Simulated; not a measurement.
# AuGd, a composed functional: a self-consistent calculation at fixed positions

Program: an electronic-structure code (development build), plane waves with its own PAW datasets. The cell matches entry 2310076 of the Crystallography Open Database, at 1.011 times its volume per atom.

## Input

Lengths are in Å, energies in eV and positions fractional. Keys for the starting density, mixing and convergence are left out.

```yaml
crystal:
  lattice:
    - [3.6137985, 0.0, 0.0]
    - [0.0, 3.6137985, 0.0]
    - [0.0, 0.0, 3.6137985]
  atoms:
    - { symbol: Au, position: [0.0, 0.0, 0.0] }
    - { symbol: Gd, position: [0.5, 0.5, 0.5] }
kpoints:
  mp_grid: { grid: [5, 5, 5], shift: [0.0, 0.0, 0.0] }
magnetization:
  spin_polarized: false
scf:
  occupations: { method: fermi_dirac }
  lower_state_search: "off"
hamiltonian:
  pseudopotentials: { kind: paw }
  xc: { exchange: { pbe: 0.2, b88: 0.8 }, correlation: vwn5 }
basis:
  ecutwfc: 420
```

## Result

- Free energy: -22701.4631 eV per cell, -11350.7316 eV per atom (its zero depends on the PAW datasets)
- Energy extrapolated to zero smearing: -22701.2260 eV per cell
- Valence electrons: 37
- k-points at the start of the run: 10
- Spin: not polarised

Electrons near each atom are the smooth valence density's integral over a sphere (radii in Å: Au 1.40, Gd 1.40). The spheres may overlap, only waves up to 11 Å⁻¹ are summed, and the values aren't ionic charges.

| Atom | Electrons |
|---|---|
| Au 1 | 17.94 |
| Gd 2 | 15.91 |

Long-wave Fourier components of the smooth valence density, as its integral over the cell times exp(-iG·r), in electrons:

| h k l | d, Å | Re | Im |
|---|---|---|---|
| 0 0 1 | 3.614 | 1.44 | 0.00 |
| 0 1 0 | 3.614 | 1.44 | 0.00 |
| 1 0 0 | 3.614 | 1.44 | 0.00 |
| 0 1 1 | 2.555 | 19.1 | 0.00 |
| 0 1 -1 | 2.555 | 19.1 | 0.00 |
| 1 0 1 | 2.555 | 19.1 | 0.00 |
| 1 0 -1 | 2.555 | 19.1 | 0.00 |
| 1 1 0 | 2.555 | 19.1 | 0.00 |
| 1 -1 0 | 2.555 | 19.1 | 0.00 |
| 1 1 1 | 2.086 | 0.33 | 0.00 |
| 1 1 -1 | 2.086 | 0.33 | 0.00 |
| 1 -1 1 | 2.086 | 0.33 | 0.00 |
| 1 -1 -1 | 2.086 | 0.33 | 0.00 |
| 0 0 2 | 1.807 | 11.4 | 0.00 |

A later search on this cell and these settings reached a state 47 meV per atom lower, so the state above isn't the ground state.
